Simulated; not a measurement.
# AgLi2Pb, LDA: a self-consistent calculation at fixed positions

Program: an electronic-structure code (development build), plane waves with its own PAW datasets. The cell is strained, with displaced atoms. It was generated, and needn't be a real material.

## Input

Lengths are in Å, energies in eV and positions fractional. Keys for the starting density, mixing and convergence are left out.

```yaml
crystal:
  lattice:
    - [-0.068451, 3.260107, 3.337464]
    - [3.180918, -0.055774, 3.324787]
    - [3.19574, 3.262251, -0.070596]
  atoms:
    - { symbol: Ag, position: [0.751994, 0.729421, 0.78544] }
    - { symbol: Li, position: [0.229366, 0.241031, 0.251407] }
    - { symbol: Pb, position: [0.952017, 0.011803, 0.063732] }
    - { symbol: Li, position: [0.448761, 0.493234, 0.503716] }
kpoints:
  mp_grid: { grid: [5, 5, 5], shift: [0.0, 0.0, 0.5] }
magnetization:
  spin_polarized: false
scf:
  occupations: { method: fermi_dirac }
  lower_state_search: "off"
hamiltonian:
  pseudopotentials: { kind: paw }
  xc: lda
basis:
  ecutwfc: 420
```

## Result

- Free energy: -19464.9019 eV per cell, -4866.2255 eV per atom (its zero depends on the PAW datasets)
- Energy extrapolated to zero smearing: -19464.8873 eV per cell
- Valence electrons: 39
- k-points at the start of the run: 63
- Spin: not polarised

Electrons near each atom are the smooth valence density's integral over a sphere (radii in Å: Ag 1.40, Li 1.40, Pb 1.40). The spheres may overlap, only waves up to 11 Å⁻¹ are summed, and the values aren't ionic charges.

| Atom | Electrons |
|---|---|
| Ag 1 | 18.16 |
| Li 2 | 2.76 |
| Pb 3 | 12.21 |
| Li 4 | 2.68 |

Long-wave Fourier components of the smooth valence density, as the integral over the cell of the density times exp(-iG·r), in electrons:

| h k l | d, Å | Re | Im |
|---|---|---|---|
| 0 0 1 | 3.832 | 9.72 | 8.58 |
| 1 0 0 | 3.832 | 7.37 | 14.6 |
| 0 1 0 | 3.811 | 5.39 | 11.6 |
| 1 1 1 | 3.725 | 5.12 | -14.6 |
| 1 1 0 | 3.365 | -5.46 | 0.64 |
| 1 0 1 | 3.288 | -4.97 | 2.66 |
| 0 1 1 | 3.221 | -6.03 | -2.50 |
| 0 1 -1 | 2.373 | 18.1 | 5.50 |
| 1 0 -1 | 2.357 | 17.2 | 6.42 |
| 2 1 1 | 2.331 | 18.1 | 0.97 |
| 1 -1 0 | 2.321 | 18.0 | 1.11 |
| 1 2 1 | 2.298 | 18.0 | -0.10 |
| 1 1 2 | 2.282 | 16.7 | -5.23 |
| 1 1 -1 | 2.038 | -0.40 | 8.55 |

This state isn't known to be the ground state.
